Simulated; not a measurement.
# Pr2As2Cl2, a composed functional: a self-consistent calculation at fixed positions

Program: an electronic-structure code (development build), plane waves with its own PAW datasets. The cell is a known structure type with other elements put in, at an estimated volume. It was generated, and needn't be a real material.

## Input

Lengths are in Å, energies in eV and positions fractional. Keys for the starting density, mixing and convergence are left out.

```yaml
crystal:
  lattice:
    - [4.35254, 0.0, 0.0]
    - [0.0, 4.35254, 0.0]
    - [0.0, 0.0, 7.340104]
  atoms:
    - { symbol: Pr, position: [0.25, 0.25, 0.2015] }
    - { symbol: Pr, position: [0.75, 0.75, 0.7985] }
    - { symbol: As, position: [0.75, 0.25, 0.0] }
    - { symbol: As, position: [0.25, 0.75, 0.0] }
    - { symbol: Cl, position: [0.25, 0.25, 0.6429] }
    - { symbol: Cl, position: [0.75, 0.75, 0.3571] }
kpoints:
  mp_grid: { grid: [4, 4, 3], shift: [0.5, 0.5, 0.0] }
magnetization:
  spin_polarized: false
scf:
  occupations: { method: fermi_dirac }
  lower_state_search: "off"
hamiltonian:
  pseudopotentials: { kind: paw }
  xc: { exchange: b88, correlation: lyp }
basis:
  ecutwfc: 420
```

## Result

- Free energy: -25816.4213 eV per cell, -4302.7369 eV per atom (its zero depends on the PAW datasets)
- Energy extrapolated to zero smearing: -25816.0926 eV per cell
- Valence electrons: 70
- k-points at the start of the run: 6
- Spin: not polarised

Electrons near each atom are the smooth valence density's integral over a sphere (radii in Å: Pr 1.40, As 1.40, Cl 1.28). The spheres may overlap, only waves up to 11 Å⁻¹ are summed, and the values aren't ionic charges.

| Atom | Electrons |
|---|---|
| Pr 1 | 10.68 |
| Pr 2 | 10.68 |
| As 3 | 14.56 |
| As 4 | 14.56 |
| Cl 5 | 6.21 |
| Cl 6 | 6.21 |

Long-wave Fourier components of the smooth valence density, as its integral over the cell times exp(-iG·r), in electrons:

| h k l | d, Å | Re | Im |
|---|---|---|---|
| 0 0 1 | 7.340 | 26.7 | 0.00 |
| 0 1 1 | 3.744 | -6.78 | 0.00 |
| 0 1 -1 | 3.744 | 6.78 | 0.00 |
| 1 0 1 | 3.744 | -6.78 | 0.00 |
| 1 0 -1 | 3.744 | 6.78 | 0.00 |
| 0 0 2 | 3.670 | 9.26 | 0.00 |
| 1 1 0 | 3.078 | 1.70 | 0.00 |
| 1 -1 0 | 3.078 | -1.70 | 0.00 |
| 1 1 1 | 2.838 | 20.5 | 0.00 |
| 1 1 -1 | 2.838 | 20.5 | 0.00 |
| 1 -1 1 | 2.838 | -20.5 | 0.00 |
| 1 -1 -1 | 2.838 | -20.5 | 0.00 |
| 0 1 2 | 2.806 | -12.3 | 0.00 |
| 0 1 -2 | 2.806 | 12.3 | 0.00 |

This state isn't known to be the ground state.
